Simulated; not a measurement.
# SSr, RPBE: a self-consistent calculation at fixed positions

Program: an electronic-structure code (development build), plane waves with its own PAW datasets. The system is an isolated atom, molecule or cluster in a periodic box.

## Input

Lengths are in Å, energies in eV and positions fractional. Keys for the starting density, mixing and convergence are left out.

```yaml
crystal:
  lattice:
    - [14.200656, 0.0, 0.0]
    - [0.0, 12.814556, 0.0]
    - [0.0, 0.0, 11.06029]
  atoms:
    - { symbol: S, position: [0.114131, 0.45469, 0.680581] }
    - { symbol: Sr, position: [0.316238, 0.597048, 0.64954] }
kpoints:
  mp_grid: { grid: [1, 1, 1], shift: [0.0, 0.0, 0.0] }
magnetization:
  spin_polarized: false
scf:
  occupations: { method: gaussian, width: 0.0121 }
  lower_state_search: "off"
hamiltonian:
  pseudopotentials: { kind: paw }
  xc: rpbe
basis:
  ecutwfc: 420
```

## Result

- Free energy: -4454.1839 eV per cell, -2227.0920 eV per atom (its zero depends on the PAW datasets)
- Energy extrapolated to zero smearing: -4454.1799 eV per cell
- Valence electrons: 16
- k-points at the start of the run: 1
- Spin: not polarised

Electrons near each atom are the smooth valence density's integral over a sphere (radii in Å: S 1.32, Sr 1.40). The spheres may overlap, only waves up to 11 Å⁻¹ are summed, and the values aren't ionic charges.

| Atom | Electrons |
|---|---|
| S 1 | 4.93 |
| Sr 2 | 7.87 |

Long-wave Fourier components of the smooth valence density, as its integral over the cell times exp(-iG·r), in electrons:

| h k l | d, Å | Re | Im |
|---|---|---|---|
| 1 0 0 | 14.201 | 1.26 | -12.4 |
| 0 1 0 | 12.815 | -13.3 | 3.28 |
| 0 0 1 | 11.060 | -7.74 | 12.6 |
| 1 1 0 | 9.514 | 1.63 | 7.03 |
| 1 -1 0 | 9.514 | -4.87 | 13.4 |
| 1 0 1 | 8.726 | 9.83 | 7.47 |
| 1 0 -1 | 8.726 | -9.64 | 4.83 |
| 0 1 1 | 8.373 | 4.03 | -12.7 |
| 0 1 -1 | 8.373 | 8.74 | 8.49 |
| 1 1 1 | 7.213 | -7.39 | -2.60 |
| 1 1 -1 | 7.213 | 3.74 | -4.28 |
| 1 -1 1 | 7.213 | -8.43 | -10.6 |
| 1 -1 -1 | 7.213 | 12.8 | -2.67 |
| 2 0 0 | 7.100 | -4.65 | 0.18 |

This state isn't known to be the ground state.
